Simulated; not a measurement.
# Be4Pd3, r2SCAN: a self-consistent calculation at fixed positions

Program: an electronic-structure code (development build), plane waves with its own PAW datasets. The cell is a crystal's, with a point defect. It was generated, and needn't be a real material.

## Input

Lengths are in Å, energies in eV and positions fractional. Keys for the starting density, mixing and convergence are left out.

```yaml
crystal:
  lattice:
    - [2.782951, -0.022512, -2.823271]
    - [0.02908, 5.785818, 0.074103]
    - [2.818618, 0.051592, 2.858938]
  atoms:
    - { symbol: Be, position: [0.975017, 0.995478, 0.005506] }
    - { symbol: Be, position: [0.971306, 0.544809, 0.010466] }
    - { symbol: Be, position: [0.471545, 0.016096, 0.413409] }
    - { symbol: Be, position: [0.503883, 0.521064, 0.563586] }
    - { symbol: Pd, position: [0.987882, 0.266483, 0.463467] }
    - { symbol: Pd, position: [0.005175, 0.772329, 0.497382] }
    - { symbol: Pd, position: [0.468688, 0.730506, 0.011328] }
kpoints:
  mp_grid: { grid: [5, 3, 5], shift: [0.0, 0.0, 0.0] }
magnetization:
  spin_polarized: false
scf:
  occupations: { method: fermi_dirac }
  lower_state_search: "off"
hamiltonian:
  pseudopotentials: { kind: paw }
  xc: r2scan
basis:
  ecutwfc: 500
```

## Result

- Free energy: -21332.0868 eV per cell, -3047.4410 eV per atom (its zero depends on the PAW datasets)
- Energy extrapolated to zero smearing: -21332.0528 eV per cell
- Valence electrons: 62
- k-points at the start of the run: 38
- Spin: not polarised

Electrons near each atom are the smooth valence density's integral over a sphere (radii in Å: Be 1.31, Pd 1.40). The spheres may overlap, only waves up to 11 Å⁻¹ are summed, and the values aren't ionic charges.

| Atom | Electrons |
|---|---|
| Be 1 | 1.86 |
| Be 2 | 2.13 |
| Be 3 | 1.85 |
| Be 4 | 1.97 |
| Pd 5 | 17.37 |
| Pd 6 | 17.60 |
| Pd 7 | 17.64 |

Long-wave Fourier components of the smooth valence density, as its integral over the cell times exp(-iG·r), in electrons:

| h k l | d, Å | Re | Im |
|---|---|---|---|
| 0 1 0 | 5.784 | -1.33 | 16.1 |
| 0 0 1 | 4.013 | -13.4 | -4.66 |
| 1 0 0 | 3.964 | 14.1 | -1.95 |
| 0 1 1 | 3.337 | -3.84 | 12.1 |
| 1 -1 0 | 3.286 | -1.70 | 11.9 |
| 0 1 -1 | 3.259 | -0.17 | 12.4 |
| 1 1 0 | 3.253 | 5.70 | -11.9 |
| 0 2 0 | 2.892 | -31.2 | 2.26 |
| 1 0 -1 | 2.840 | -31.2 | -0.46 |
| 1 0 1 | 2.800 | -30.9 | -4.35 |
| 1 -1 -1 | 2.576 | -2.84 | 9.61 |
| 1 1 1 | 2.530 | -1.16 | -9.26 |
| 1 1 -1 | 2.524 | 4.36 | -9.31 |
| 1 -1 1 | 2.511 | 2.63 | 10.7 |

This state isn't known to be the ground state.
